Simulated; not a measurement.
# Co2Se4, a composed functional: a self-consistent calculation at fixed positions

Program: an electronic-structure code (development build), plane waves with its own PAW datasets. The cell is a known structure type with other elements put in, then strained and with its atoms displaced. It was generated, and needn't be a real material.

## Input

Lengths are in Å, energies in eV and positions fractional. Keys for the starting density, mixing and convergence are left out.

```yaml
crystal:
  lattice:
    - [3.566074, 0.002441, -0.064324]
    - [0.003334, 4.904237, -0.028361]
    - [-0.104356, -0.033695, 5.934303]
  atoms:
    - { symbol: Co, position: [0.992911, 0.99509, 0.99909] }
    - { symbol: Co, position: [0.485809, 0.508201, 0.513285] }
    - { symbol: Se, position: [0.013527, 0.221646, 0.369072] }
    - { symbol: Se, position: [0.49509, 0.284046, 0.854277] }
    - { symbol: Se, position: [0.987888, 0.7817, 0.6474] }
    - { symbol: Se, position: [0.480776, 0.723867, 0.133309] }
kpoints:
  mp_grid: { grid: [5, 4, 3], shift: [0.0, 0.5, 0.0] }
magnetization:
  spin_polarized: false
scf:
  occupations: { method: fermi_dirac }
  lower_state_search: "off"
hamiltonian:
  pseudopotentials: { kind: paw }
  xc: { exchange: r2scan, correlation: pbesol }
basis:
  ecutwfc: 500
```

## Result

- Free energy: -32209.2448 eV per cell, -5368.2075 eV per atom (its zero depends on the PAW datasets)
- Energy extrapolated to zero smearing: -32209.1635 eV per cell
- Valence electrons: 98
- k-points at the start of the run: 30
- Spin: not polarised

Electrons near each atom are the smooth valence density's integral over a sphere (radii in Å: Co 1.39, Se 1.40). The spheres may overlap, only waves up to 11 Å⁻¹ are summed, and the values aren't ionic charges.

| Atom | Electrons |
|---|---|
| Co 1 | 17.01 |
| Co 2 | 17.03 |
| Se 3 | 15.09 |
| Se 4 | 15.13 |
| Se 5 | 15.17 |
| Se 6 | 15.10 |

Long-wave Fourier components of the smooth valence density, as the integral over the cell of the density times exp(-iG·r), in electrons:

| h k l | d, Å | Re | Im |
|---|---|---|---|
| 0 0 1 | 5.931 | 0.01 | 3.03 |
| 0 1 0 | 4.904 | 0.00 | 1.30 |
| 0 1 -1 | 3.801 | 21.9 | 2.83 |
| 0 1 1 | 3.758 | 21.8 | 0.20 |
| 1 0 0 | 3.564 | 0.07 | -2.52 |
| 1 0 -1 | 3.104 | -0.70 | 1.61 |
| 1 0 1 | 3.008 | -4.47 | -0.12 |
| 0 0 2 | 2.966 | 17.3 | -1.85 |
| 1 1 0 | 2.885 | 31.9 | 1.62 |
| 1 -1 0 | 2.882 | 33.2 | 2.24 |
| 1 1 -1 | 2.631 | 31.5 | 0.09 |
| 1 -1 -1 | 2.615 | -30.7 | -4.40 |
| 1 -1 1 | 2.570 | 27.4 | 1.37 |
| 1 1 1 | 2.559 | -27.7 | 1.50 |

This state isn't known to be the ground state. Spin polarisation was switched off, and a magnetic state may lie much lower.
